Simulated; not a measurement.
# CHf, PBE: a self-consistent calculation at fixed positions

Program: an electronic-structure code (development build), plane waves with its own PAW datasets. The cell matches entry 9008641 of the Crystallography Open Database, at 1.112 times its volume per atom.

## Input

Lengths are in Å, energies in eV and positions fractional. Keys for the starting density, mixing and convergence are left out.

```yaml
crystal:
  lattice:
    - [0.0, 2.309018, 2.309018]
    - [2.309018, 0.0, 2.309018]
    - [2.309018, 2.309018, 0.0]
  atoms:
    - { symbol: C, position: [0.0, 0.0, 0.0] }
    - { symbol: Hf, position: [0.5, 0.5, 0.5] }
kpoints:
  mp_grid: { grid: [7, 7, 7], shift: [0.0, 0.0, 0.0] }
magnetization:
  spin_polarized: false
scf:
  occupations: { method: fermi_dirac, width: 0.1436 }
  lower_state_search: "off"
hamiltonian:
  pseudopotentials: { kind: paw }
  xc: pbe
basis:
  ecutwfc: 420
```

## Result

- Free energy: -15974.1376 eV per cell, -7987.0688 eV per atom (its zero depends on the PAW datasets)
- Energy extrapolated to zero smearing: -15974.1269 eV per cell
- Valence electrons: 30
- k-points at the start of the run: 20
- Spin: not polarised

Electrons near each atom are the smooth valence density's integral over a sphere (radii in Å: C 1.06, Hf 1.40). The spheres may overlap, only waves up to 11 Å⁻¹ are summed, and the values aren't ionic charges.

| Atom | Electrons |
|---|---|
| C 1 | 3.93 |
| Hf 2 | 24.33 |

Long-wave Fourier components of the smooth valence density, as its integral over the cell times exp(-iG·r), in electrons:

| h k l | d, Å | Re | Im |
|---|---|---|---|
| 0 0 1 | 2.666 | -13.9 | 0.00 |
| 0 1 0 | 2.666 | -13.9 | 0.00 |
| 1 0 0 | 2.666 | -13.9 | 0.00 |
| 1 1 1 | 2.666 | -13.9 | 0.00 |
| 0 1 1 | 2.309 | 15.8 | 0.00 |
| 1 0 1 | 2.309 | 15.8 | 0.00 |
| 1 1 0 | 2.309 | 15.8 | 0.00 |
| 0 1 -1 | 1.633 | 9.73 | 0.00 |
| 1 0 -1 | 1.633 | 9.73 | 0.00 |
| 1 1 2 | 1.633 | 9.73 | 0.00 |
| 1 2 1 | 1.633 | 9.73 | 0.00 |
| 1 -1 0 | 1.633 | 9.73 | 0.00 |
| 2 1 1 | 1.633 | 9.73 | 0.00 |
| 0 1 2 | 1.392 | -6.42 | 0.00 |

This state isn't known to be the ground state.
